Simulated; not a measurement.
# Si2ThOs2, PBE: a self-consistent calculation at fixed positions

Program: an electronic-structure code (development build), plane waves with its own PAW datasets. The cell is strained, with displaced atoms. It was generated, and needn't be a real material.

## Input

Lengths are in Å, energies in eV and positions fractional. Keys for the starting density, mixing and convergence are left out.

```yaml
crystal:
  lattice:
    - [0.027736, 4.152722, -0.232755]
    - [4.234677, 0.027736, -0.015184]
    - [2.148983, 2.362722, -5.139161]
  atoms:
    - { symbol: Si, position: [0.367543, 0.339972, 0.26677] }
    - { symbol: Si, position: [0.664964, 0.620576, 0.726327] }
    - { symbol: Th, position: [0.894624, 0.919051, 0.022072] }
    - { symbol: Os, position: [0.735699, 0.311206, 0.455467] }
    - { symbol: Os, position: [0.30014, 0.721761, 0.496743] }
kpoints:
  mp_grid: { grid: [5, 5, 4], shift: [0.5, 0.5, 0.0] }
magnetization:
  spin_polarized: false
scf:
  occupations: { method: fermi_dirac, width: 0.0335 }
  lower_state_search: "off"
hamiltonian:
  pseudopotentials: { kind: paw }
  xc: pbe
basis:
  ecutwfc: 420
```

## Result

- Free energy: -37275.3856 eV per cell, -7455.0771 eV per atom (its zero depends on the PAW datasets)
- Energy extrapolated to zero smearing: -37275.3824 eV per cell
- Valence electrons: 52
- k-points at the start of the run: 51
- Spin: not polarised

Electrons near each atom are the smooth valence density's integral over a sphere (radii in Å: Si 1.40, Th 1.40, Os 1.40). The spheres may overlap, only waves up to 11 Å⁻¹ are summed, and the values aren't ionic charges.

| Atom | Electrons |
|---|---|
| Si 1 | 4.31 |
| Si 2 | 3.96 |
| Th 3 | 8.77 |
| Os 4 | 15.37 |
| Os 5 | 15.38 |

Long-wave Fourier components of the smooth valence density, as its integral over the cell times exp(-iG·r), in electrons:

| h k l | d, Å | Re | Im |
|---|---|---|---|
| 0 0 1 | 4.992 | -18.3 | -4.99 |
| 1 0 1 | 3.977 | 9.98 | 3.61 |
| 0 1 1 | 3.907 | 6.36 | 1.99 |
| 0 1 0 | 3.890 | -3.56 | 3.29 |
| 1 0 0 | 3.679 | -2.12 | 4.17 |
| 1 1 1 | 2.977 | -14.1 | 4.59 |
| 1 -1 0 | 2.939 | -10.2 | 0.19 |
| 1 0 2 | 2.744 | -3.03 | -0.34 |
| 1 1 2 | 2.656 | 17.3 | 3.56 |
| 0 1 2 | 2.624 | 3.47 | 0.78 |
| 1 -1 1 | 2.619 | 15.3 | 1.92 |
| 0 1 -1 | 2.609 | 9.28 | 0.17 |
| 0 0 2 | 2.496 | 14.5 | 3.42 |
| 1 1 0 | 2.468 | 14.6 | -1.04 |

This state isn't known to be the ground state.
